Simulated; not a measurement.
# Zn8Cl16, r2SCAN: a self-consistent calculation at fixed positions

Program: an electronic-structure code (development build), plane waves with its own PAW datasets. The cell is a crystal's, with a point defect. It was generated, and needn't be a real material.

## Input

Lengths are in Å, energies in eV and positions fractional. Keys for the starting density, mixing and convergence are left out.

```yaml
crystal:
  lattice:
    - [2.262755, -3.432473, -6.422012]
    - [0.002696, 4.094148, -6.385702]
    - [10.317442, 3.344131, 6.362392]
  atoms:
    - { symbol: Zn, position: [0.001081, 0.972041, 0.993422] }
    - { symbol: Zn, position: [0.958577, 0.043383, 0.508025] }
    - { symbol: Zn, position: [0.066969, 0.41621, 0.999505] }
    - { symbol: Cl, position: [0.977464, 0.513125, 0.497623] }
    - { symbol: Zn, position: [0.533423, 0.968293, 0.977446] }
    - { symbol: Zn, position: [0.489328, 0.968824, 0.498329] }
    - { symbol: Zn, position: [0.474831, 0.477648, 0.999226] }
    - { symbol: Zn, position: [0.49828, 0.466944, 0.493321] }
    - { symbol: Cl, position: [0.131032, 0.142699, 0.36405] }
    - { symbol: Cl, position: [0.117406, 0.10405, 0.855231] }
    - { symbol: Cl, position: [0.129304, 0.603614, 0.390483] }
    - { symbol: Zn, position: [0.163117, 0.599082, 0.885155] }
    - { symbol: Cl, position: [0.612397, 0.116574, 0.356638] }
    - { symbol: Cl, position: [0.610935, 0.110593, 0.902136] }
    - { symbol: Cl, position: [0.606654, 0.617157, 0.378987] }
    - { symbol: Cl, position: [0.605535, 0.590919, 0.880887] }
    - { symbol: Cl, position: [0.389179, 0.387062, 0.126613] }
    - { symbol: Cl, position: [0.34246, 0.373512, 0.644597] }
    - { symbol: Cl, position: [0.317704, 0.879341, 0.117864] }
    - { symbol: Cl, position: [0.384731, 0.869192, 0.623149] }
    - { symbol: Cl, position: [0.842584, 0.394907, 0.132815] }
    - { symbol: Cl, position: [0.825847, 0.415034, 0.627309] }
    - { symbol: Cl, position: [0.920899, 0.890822, 0.127653] }
    - { symbol: Cl, position: [0.875075, 0.890244, 0.652509] }
kpoints:
  mp_grid: { grid: [3, 3, 2], shift: [0.0, 0.5, 0.5] }
magnetization:
  spin_polarized: false
scf:
  occupations: { method: gaussian, width: 0.2833 }
  lower_state_search: "off"
hamiltonian:
  pseudopotentials: { kind: paw }
  xc: r2scan
basis:
  ecutwfc: 500
```

## Result

- Free energy: -43957.1163 eV per cell, -1831.5465 eV per atom (its zero depends on the PAW datasets)
- Energy extrapolated to zero smearing: -43956.9327 eV per cell
- Valence electrons: 208
- k-points at the start of the run: 9
- Spin: not polarised

Electrons near each atom are the smooth valence density's integral over a sphere (radii in Å: Zn 1.40, Cl 1.28). The spheres may overlap, only waves up to 11 Å⁻¹ are summed, and the values aren't ionic charges.

| Atom | Electrons |
|---|---|
| Zn 1 | 11.05 |
| Zn 2 | 10.54 |
| Zn 3 | 10.80 |
| Cl 4 | 6.02 |
| Zn 5 | 11.17 |
| Zn 6 | 10.74 |
| Zn 7 | 11.16 |
| Zn 8 | 10.76 |
| Cl 9 | 6.11 |
| Cl 10 | 6.12 |
| Cl 11 | 6.08 |
| Zn 12 | 11.01 |
| Cl 13 | 6.12 |
| Cl 14 | 6.40 |
| Cl 15 | 6.15 |
| Cl 16 | 6.13 |
| Cl 17 | 6.21 |
| Cl 18 | 6.11 |
| Cl 19 | 6.16 |
| Cl 20 | 6.18 |
| Cl 21 | 6.12 |
| Cl 22 | 6.13 |
| Cl 23 | 6.18 |
| Cl 24 | 6.12 |

Long-wave Fourier components of the smooth valence density, as the integral over the cell of the density times exp(-iG·r), in electrons:

| h k l | d, Å | Re | Im |
|---|---|---|---|
| 0 0 1 | 11.816 | 10.6 | 5.36 |
| 0 1 0 | 6.616 | -0.79 | -3.20 |
| 1 0 0 | 6.608 | -5.44 | -8.96 |
| 1 1 -1 | 6.399 | 5.27 | 13.1 |
| 1 0 -1 | 6.336 | 4.16 | -11.3 |
| 0 1 -1 | 6.235 | -0.95 | 1.32 |
| 1 1 0 | 6.120 | 11.0 | 7.62 |
| 0 0 2 | 5.908 | 76.7 | 8.23 |
| 0 1 1 | 5.400 | -8.47 | 0.94 |
| 1 0 1 | 5.329 | 9.05 | -9.63 |
| 1 1 -2 | 5.237 | 10.1 | 9.86 |
| 1 0 -2 | 4.925 | -13.2 | 2.11 |
| 0 1 -2 | 4.827 | 3.04 | 1.36 |
| 1 1 1 | 4.806 | -2.18 | 8.70 |

This state isn't known to be the ground state.
